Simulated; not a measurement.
# PdLu, PBE: a self-consistent calculation at fixed positions

Program: an electronic-structure code (development build), plane waves with its own PAW datasets. The cell matches entry 1538201 of the Crystallography Open Database, at 1.031 times its volume per atom.

## Input

Lengths are in Å, energies in eV and positions fractional. Keys for the starting density, mixing and convergence are left out.

```yaml
crystal:
  lattice:
    - [3.449885, 0.0, 0.0]
    - [0.0, 3.449885, 0.0]
    - [0.0, 0.0, 3.449885]
  atoms:
    - { symbol: Pd, position: [0.5, 0.5, 0.5] }
    - { symbol: Lu, position: [0.0, 0.0, 0.0] }
kpoints:
  mp_grid: { grid: [5, 5, 5], shift: [0.0, 0.0, 0.0] }
magnetization:
  spin_polarized: false
scf:
  occupations: { method: fermi_dirac }
  lower_state_search: "off"
hamiltonian:
  pseudopotentials: { kind: paw }
  xc: pbe
basis:
  ecutwfc: 420
```

## Result

- Free energy: -21707.0337 eV per cell, -10853.5168 eV per atom (its zero depends on the PAW datasets)
- Energy extrapolated to zero smearing: -21707.0099 eV per cell
- Valence electrons: 43
- k-points at the start of the run: 10
- Spin: not polarised

Electrons near each atom are the smooth valence density's integral over a sphere (radii in Å: Pd 1.40, Lu 1.40). The spheres may overlap, only waves up to 11 Å⁻¹ are summed, and the values aren't ionic charges.

| Atom | Electrons |
|---|---|
| Pd 1 | 17.32 |
| Lu 2 | 22.89 |

Long-wave Fourier components of the smooth valence density, as its integral over the cell times exp(-iG·r), in electrons:

| h k l | d, Å | Re | Im |
|---|---|---|---|
| 0 0 1 | 3.450 | 5.58 | 0.00 |
| 0 1 0 | 3.450 | 5.58 | 0.00 |
| 1 0 0 | 3.450 | 5.58 | 0.00 |
| 0 1 1 | 2.439 | 24.5 | 0.00 |
| 0 1 -1 | 2.439 | 24.5 | 0.00 |
| 1 0 1 | 2.439 | 24.5 | 0.00 |
| 1 0 -1 | 2.439 | 24.5 | 0.00 |
| 1 1 0 | 2.439 | 24.5 | 0.00 |
| 1 -1 0 | 2.439 | 24.5 | 0.00 |
| 1 1 1 | 1.992 | 5.28 | 0.00 |
| 1 1 -1 | 1.992 | 5.28 | 0.00 |
| 1 -1 1 | 1.992 | 5.28 | 0.00 |
| 1 -1 -1 | 1.992 | 5.28 | 0.00 |
| 0 0 2 | 1.725 | 16.3 | 0.00 |

This state isn't known to be the ground state.
